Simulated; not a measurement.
# O6CoReSr2, r2SCAN +U: a self-consistent calculation at fixed positions

Program: an electronic-structure code (development build), plane waves with its own PAW datasets. The cell matches entry 4031263 of the Crystallography Open Database, at 0.981 times its volume per atom.

## Input

Lengths are in Å, energies in eV and positions fractional. Keys for the starting density, mixing and convergence are left out.

```yaml
crystal:
  lattice:
    - [0.0, 5.526848, 0.0]
    - [5.526848, 0.0, 0.0]
    - [2.763424, 2.763424, -3.949891]
  atoms:
    - { symbol: O, position: [0.2282, 0.2897, 0.0] }
    - { symbol: O, position: [0.2897, 0.7718, 0.0] }
    - { symbol: O, position: [0.7718, 0.7103, 0.0] }
    - { symbol: O, position: [0.7103, 0.2282, 0.0] }
    - { symbol: Co, position: [0.0, 0.0, 0.0] }
    - { symbol: Re, position: [0.5, 0.5, 0.0] }
    - { symbol: Sr, position: [0.75, 0.25, 0.5] }
    - { symbol: Sr, position: [0.25, 0.75, 0.5] }
    - { symbol: O, position: [0.2575, 0.2575, 0.485] }
    - { symbol: O, position: [0.7425, 0.7425, 0.515] }
kpoints:
  mp_grid: { grid: [4, 4, 5], shift: [0.0, 0.0, 0.5] }
magnetization:
  spin_polarized: false
scf:
  occupations: { method: fermi_dirac }
  lower_state_search: "off"
hamiltonian:
  pseudopotentials: { kind: paw }
  xc: r2scan
  hubbard:
    projectors: all-electron-ortho-atomic
    sites:
      - { species: Co, l: d, u_eff: 5.88 }
      - { species: Re, l: d, u_eff: 2.55 }
basis:
  ecutwfc: 500
```

## Result

- Free energy: -26534.6389 eV per cell, -2653.4639 eV per atom (its zero depends on the PAW datasets)
- Energy extrapolated to zero smearing: -26534.5336 eV per cell
- Valence electrons: 88
- k-points at the start of the run: 42
- Spin: not polarised

Electrons near each atom are the smooth valence density's integral over a sphere (radii in Å: O 0.95, Co 1.39, Re 1.40, Sr 1.40). The spheres may overlap, only waves up to 11 Å⁻¹ are summed, and the values aren't ionic charges.

| Atom | Electrons |
|---|---|
| O 1 | 5.79 |
| O 2 | 5.79 |
| O 3 | 5.79 |
| O 4 | 5.79 |
| Co 5 | 16.84 |
| Re 6 | 14.85 |
| Sr 7 | 8.04 |
| Sr 8 | 8.04 |
| O 9 | 5.79 |
| O 10 | 5.79 |

Eigenvalues of the Hubbard occupation matrices (for one spin):

- Co 5 3d: 0.15 0.56 0.99 0.99 0.99
- Re 6 5d: 0.41 0.41 0.50 0.51 0.56

Long-wave Fourier components of the smooth valence density, as its integral over the cell times exp(-iG·r), in electrons:

| h k l | d, Å | Re | Im |
|---|---|---|---|
| 0 1 0 | 4.529 | 1.88 | 0.00 |
| 0 1 1 | 4.529 | 1.88 | 0.00 |
| 1 0 0 | 4.529 | 1.88 | 0.00 |
| 1 0 1 | 4.529 | 1.88 | 0.00 |
| 0 0 1 | 3.950 | 22.3 | 0.00 |
| 1 1 1 | 3.908 | 21.4 | 0.00 |
| 1 -1 0 | 3.908 | 21.4 | 0.00 |
| 1 1 0 | 2.778 | 18.6 | 0.00 |
| 1 1 2 | 2.778 | 18.6 | 0.00 |
| 1 -1 1 | 2.778 | 18.6 | 0.00 |
| 1 -1 -1 | 2.778 | 18.6 | 0.00 |
| 0 2 1 | 2.763 | 20.4 | 0.00 |
| 2 0 1 | 2.763 | 20.4 | 0.00 |
| 0 1 2 | 2.377 | 5.17 | 0.00 |

This state isn't known to be the ground state.
